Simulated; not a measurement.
# Sr2AgAuSb2, PBE: a self-consistent calculation at fixed positions

Program: an electronic-structure code (development build), plane waves with its own PAW datasets. The cell is a crystal's, with a point defect. It was generated, and needn't be a real material.

## Input

Lengths are in Å, energies in eV and positions fractional. Keys for the starting density, mixing and convergence are left out.

```yaml
crystal:
  lattice:
    - [4.667236, 0.027268, 0.00215]
    - [-2.310003, 4.013025, 0.000837]
    - [0.003936, 0.004042, 8.500974]
  atoms:
    - { symbol: Sr, position: [0.016104, 0.050372, 0.992036] }
    - { symbol: Sr, position: [0.978847, 0.017604, 0.512879] }
    - { symbol: Ag, position: [0.339934, 0.686304, 0.761009] }
    - { symbol: Au, position: [0.658556, 0.340823, 0.253259] }
    - { symbol: Sb, position: [0.352906, 0.66789, 0.251964] }
    - { symbol: Sb, position: [0.678098, 0.350409, 0.766816] }
kpoints:
  mp_grid: { grid: [5, 5, 2], shift: [0.0, 0.5, 0.5] }
magnetization:
  spin_polarized: false
scf:
  occupations: { method: methfessel_paxton, width: 0.011 }
  lower_state_search: "off"
hamiltonian:
  pseudopotentials: { kind: paw }
  xc: pbe
basis:
  ecutwfc: 420
```

## Result

- Free energy: -40801.7951 eV per cell, -6800.2992 eV per atom (its zero depends on the PAW datasets)
- Energy extrapolated to zero smearing: -40801.7951 eV per cell
- Valence electrons: 88
- k-points at the start of the run: 25
- Spin: not polarised

Electrons near each atom are the smooth valence density's integral over a sphere (radii in Å: Sr 1.40, Ag 1.40, Au 1.40, Sb 1.40). The spheres may overlap, only waves up to 11 Å⁻¹ are summed, and the values aren't ionic charges.

| Atom | Electrons |
|---|---|
| Sr 1 | 8.06 |
| Sr 2 | 8.02 |
| Ag 3 | 18.22 |
| Au 4 | 17.96 |
| Sb 5 | 13.29 |
| Sb 6 | 13.33 |

Long-wave Fourier components of the smooth valence density, as its integral over the cell times exp(-iG·r), in electrons:

| h k l | d, Å | Re | Im |
|---|---|---|---|
| 0 0 1 | 8.501 | 2.20 | 1.17 |
| 0 0 2 | 4.250 | -39.5 | 4.98 |
| 1 0 0 | 4.059 | -15.1 | 0.81 |
| 0 1 0 | 4.027 | -13.6 | -0.30 |
| 1 -1 0 | 4.018 | -12.0 | 2.35 |
| 1 0 1 | 3.664 | 5.17 | 0.92 |
| 1 0 -1 | 3.661 | -6.63 | -3.54 |
| 0 1 1 | 3.640 | -8.15 | 0.54 |
| 0 1 -1 | 3.638 | 6.08 | -2.53 |
| 1 -1 1 | 3.633 | -6.53 | -2.66 |
| 1 -1 -1 | 3.632 | 4.84 | 2.33 |
| 1 0 2 | 2.937 | 30.3 | -2.21 |
| 1 0 -2 | 2.933 | 30.9 | 2.55 |
| 0 1 2 | 2.925 | 29.0 | -6.61 |

This state isn't known to be the ground state.
